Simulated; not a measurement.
# CaSn3, PBE: a self-consistent calculation at fixed positions

Program: an electronic-structure code (development build), plane waves with its own PAW datasets. The cell is strained, with displaced atoms. It was generated, and needn't be a real material.

## Input

Lengths are in Å, energies in eV and positions fractional. Keys for the starting density, mixing and convergence are left out.

```yaml
crystal:
  lattice:
    - [4.65487, 0.146541, -0.067507]
    - [0.146541, 4.741501, -0.005323]
    - [-0.067507, -0.005323, 4.760877]
  atoms:
    - { symbol: Ca, position: [0.016282, 0.992334, 0.000576] }
    - { symbol: Sn, position: [0.006742, 0.515203, 0.498515] }
    - { symbol: Sn, position: [0.513061, 0.994322, 0.523165] }
    - { symbol: Sn, position: [0.500873, 0.482052, 0.01469] }
kpoints:
  mp_grid: { grid: [4, 4, 4], shift: [0.0, 0.0, 0.5] }
magnetization:
  spin_polarized: false
scf:
  occupations: { method: fermi_dirac }
  lower_state_search: "off"
hamiltonian:
  pseudopotentials: { kind: paw }
  xc: pbe
basis:
  ecutwfc: 420
```

## Result

- Free energy: -19890.9756 eV per cell, -4972.7439 eV per atom (its zero depends on the PAW datasets)
- Energy extrapolated to zero smearing: -19890.9530 eV per cell
- Valence electrons: 52
- k-points at the start of the run: 32
- Spin: not polarised

Electrons near each atom are the smooth valence density's integral over a sphere (radii in Å: Ca 1.40, Sn 1.40). The spheres may overlap, only waves up to 11 Å⁻¹ are summed, and the values aren't ionic charges.

| Atom | Electrons |
|---|---|
| Ca 1 | 8.50 |
| Sn 2 | 12.20 |
| Sn 3 | 12.20 |
| Sn 4 | 12.20 |

Long-wave Fourier components of the smooth valence density, as its integral over the cell times exp(-iG·r), in electrons:

| h k l | d, Å | Re | Im |
|---|---|---|---|
| 0 0 1 | 4.759 | -3.33 | 0.46 |
| 0 1 0 | 4.734 | -3.28 | 0.57 |
| 1 0 0 | 4.647 | -3.37 | -0.28 |
| 1 1 0 | 3.425 | -2.83 | 2.30 |
| 1 0 -1 | 3.373 | -2.85 | -0.35 |
| 0 1 -1 | 3.358 | -2.57 | -4.04 |
| 0 1 1 | 3.355 | -2.83 | 0.31 |
| 1 0 1 | 3.278 | -3.03 | -1.46 |
| 1 -1 0 | 3.218 | -2.83 | -1.35 |
| 1 1 -1 | 2.809 | 28.0 | 0.89 |
| 1 1 1 | 2.752 | 27.5 | -2.58 |
| 1 -1 -1 | 2.690 | 27.0 | -0.41 |
| 1 -1 1 | 2.642 | 26.1 | -3.69 |
| 0 0 2 | 2.380 | 23.4 | -2.95 |

This state isn't known to be the ground state.
